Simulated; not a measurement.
# SnLiPd2, PBE +U with spin-orbit coupling: a self-consistent calculation at fixed positions

Program: an electronic-structure code (development build), plane waves with its own PAW datasets. The cell is strained, with displaced atoms. It was generated, and needn't be a real material.

## Input

Lengths are in Å, energies in eV and positions fractional. Keys for the starting density, mixing and convergence are left out.

```yaml
crystal:
  lattice:
    - [0.003268, 3.149062, 3.139496]
    - [3.351546, -0.105378, 3.248142]
    - [3.260489, 3.166651, -0.014321]
  atoms:
    - { symbol: Sn, position: [0.999989, 0.008186, 0.035439] }
    - { symbol: Li, position: [0.547842, 0.48157, 0.527348] }
    - { symbol: Pd, position: [0.249505, 0.233906, 0.23043], spin: 1, spin_axis: [0.71735, 0.69671, -0.00315] }
    - { symbol: Pd, position: [0.716209, 0.726576, 0.776662], spin: 1, spin_axis: [0.71735, 0.69671, -0.00315] }
kpoints:
  mp_grid: { grid: [5, 5, 5], shift: [0.5, 0.0, 0.0] }
magnetization:
  noncollinear: true
  spin_orbit: true
scf:
  occupations: { method: fermi_dirac }
hamiltonian:
  pseudopotentials: { kind: paw_fr }
  xc: pbe
  hubbard:
    projectors: all-electron-ortho-atomic
    sites: [{ species: Pd, l: d, u_eff: 1.53 }]
basis:
  ecutwfc: 420
```

## Result

- Free energy: -20182.2417 eV per cell, -5045.5604 eV per atom (its zero depends on the PAW datasets)
- Energy extrapolated to zero smearing: -20182.2176 eV per cell
- Valence electrons: 53
- k-points at the start of the run: 125
- Spin: spinor wavefunctions, with every site's spin moment under 0.01 μB

Electrons near each atom are the smooth valence density's integral over a sphere (radii in Å: Sn 1.40, Li 1.40, Pd 1.40). The spheres may overlap, only waves up to 11 Å⁻¹ are summed, and the values aren't ionic charges.

| Atom | Electrons |
|---|---|
| Sn 1 | 12.35 |
| Li 2 | 2.90 |
| Pd 3 | 17.33 |
| Pd 4 | 17.29 |

Eigenvalues of the Hubbard occupation matrices (spin and orbital together):

- Pd 3 4d: 0.94 0.94 0.94 0.94 0.95 0.95 0.96 0.96 0.97 0.97
- Pd 4 4d: 0.94 0.94 0.95 0.95 0.95 0.95 0.96 0.96 0.97 0.97

Long-wave Fourier components of the smooth valence density, as its integral over the cell times exp(-iG·r), in electrons:

| h k l | d, Å | Re | Im |
|---|---|---|---|
| 0 1 0 | 3.856 | 7.00 | -0.82 |
| 0 0 1 | 3.717 | 11.1 | -1.82 |
| 1 1 1 | 3.691 | 6.70 | -1.92 |
| 1 0 0 | 3.686 | 4.68 | 0.32 |
| 0 1 1 | 3.303 | -14.3 | -5.07 |
| 1 0 1 | 3.208 | -14.4 | -4.93 |
| 1 1 0 | 3.198 | -13.2 | -6.43 |
| 1 -1 0 | 2.332 | 25.9 | -0.63 |
| 1 2 1 | 2.331 | 24.7 | 3.58 |
| 0 1 -1 | 2.309 | 25.2 | 4.11 |
| 1 1 2 | 2.272 | 23.8 | -0.46 |
| 1 0 -1 | 2.266 | 24.4 | 3.35 |
| 2 1 1 | 2.223 | 23.2 | 2.78 |
| 0 2 1 | 2.018 | 2.02 | -2.14 |

This state isn't known to be the ground state.
